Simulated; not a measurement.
# CdSb2Te4, PBE: a self-consistent calculation at fixed positions

Program: an electronic-structure code (development build), plane waves with its own PAW datasets. The cell is a known structure type with other elements put in, at an estimated volume. It was generated, and needn't be a real material.

## Input

Lengths are in Å, energies in eV and positions fractional. Keys for the starting density, mixing and convergence are left out.

```yaml
crystal:
  lattice:
    - [0.0, 6.264234, 0.0]
    - [6.264234, 0.0, 0.0]
    - [3.132117, 3.132117, -6.259691]
  atoms:
    - { symbol: Cd, position: [0.0, 0.0, 0.0] }
    - { symbol: Sb, position: [0.5, 0.5, 0.0] }
    - { symbol: Sb, position: [0.75, 0.25, 0.5] }
    - { symbol: Te, position: [0.37, 0.39, 0.74] }
    - { symbol: Te, position: [0.61, 0.11, 0.26] }
    - { symbol: Te, position: [0.89, 0.87, 0.74] }
    - { symbol: Te, position: [0.13, 0.63, 0.26] }
kpoints:
  mp_grid: { grid: [3, 3, 3], shift: [0.0, 0.0, 0.0] }
magnetization:
  spin_polarized: false
scf:
  occupations: { method: gaussian, width: 0.1111 }
  lower_state_search: "off"
hamiltonian:
  pseudopotentials: { kind: paw }
  xc: pbe
basis:
  ecutwfc: 420
```

## Result

- Free energy: -49141.5635 eV per cell, -7020.2234 eV per atom (its zero depends on the PAW datasets)
- Energy extrapolated to zero smearing: -49141.5627 eV per cell
- Valence electrons: 114
- k-points at the start of the run: 6
- Spin: not polarised

Electrons near each atom are the smooth valence density's integral over a sphere (radii in Å: Cd 1.40, Sb 1.40, Te 1.40). The spheres may overlap, only waves up to 11 Å⁻¹ are summed, and the values aren't ionic charges.

| Atom | Electrons |
|---|---|
| Cd 1 | 18.82 |
| Sb 2 | 13.16 |
| Sb 3 | 13.16 |
| Te 4 | 14.20 |
| Te 5 | 14.20 |
| Te 6 | 14.20 |
| Te 7 | 14.20 |

Long-wave Fourier components of the smooth valence density, as its integral over the cell times exp(-iG·r), in electrons:

| h k l | d, Å | Re | Im |
|---|---|---|---|
| 0 0 1 | 6.260 | 14.4 | 0.00 |
| 0 1 0 | 5.602 | 5.08 | -9.93 |
| 0 1 1 | 5.602 | 5.08 | 9.93 |
| 1 0 0 | 5.602 | 5.08 | 9.93 |
| 1 0 1 | 5.602 | 5.08 | -9.93 |
| 1 1 1 | 4.429 | 16.0 | 0.00 |
| 1 -1 0 | 4.429 | 16.0 | 0.00 |
| 1 1 0 | 3.616 | 35.2 | 43.3 |
| 1 1 2 | 3.616 | 35.2 | -43.3 |
| 1 -1 1 | 3.616 | 35.2 | 43.3 |
| 1 -1 -1 | 3.616 | 35.2 | -43.3 |
| 0 1 2 | 3.473 | 4.83 | -11.4 |
| 0 1 -1 | 3.473 | 4.83 | 11.4 |
| 1 0 2 | 3.473 | 4.83 | 11.4 |

This state isn't known to be the ground state.
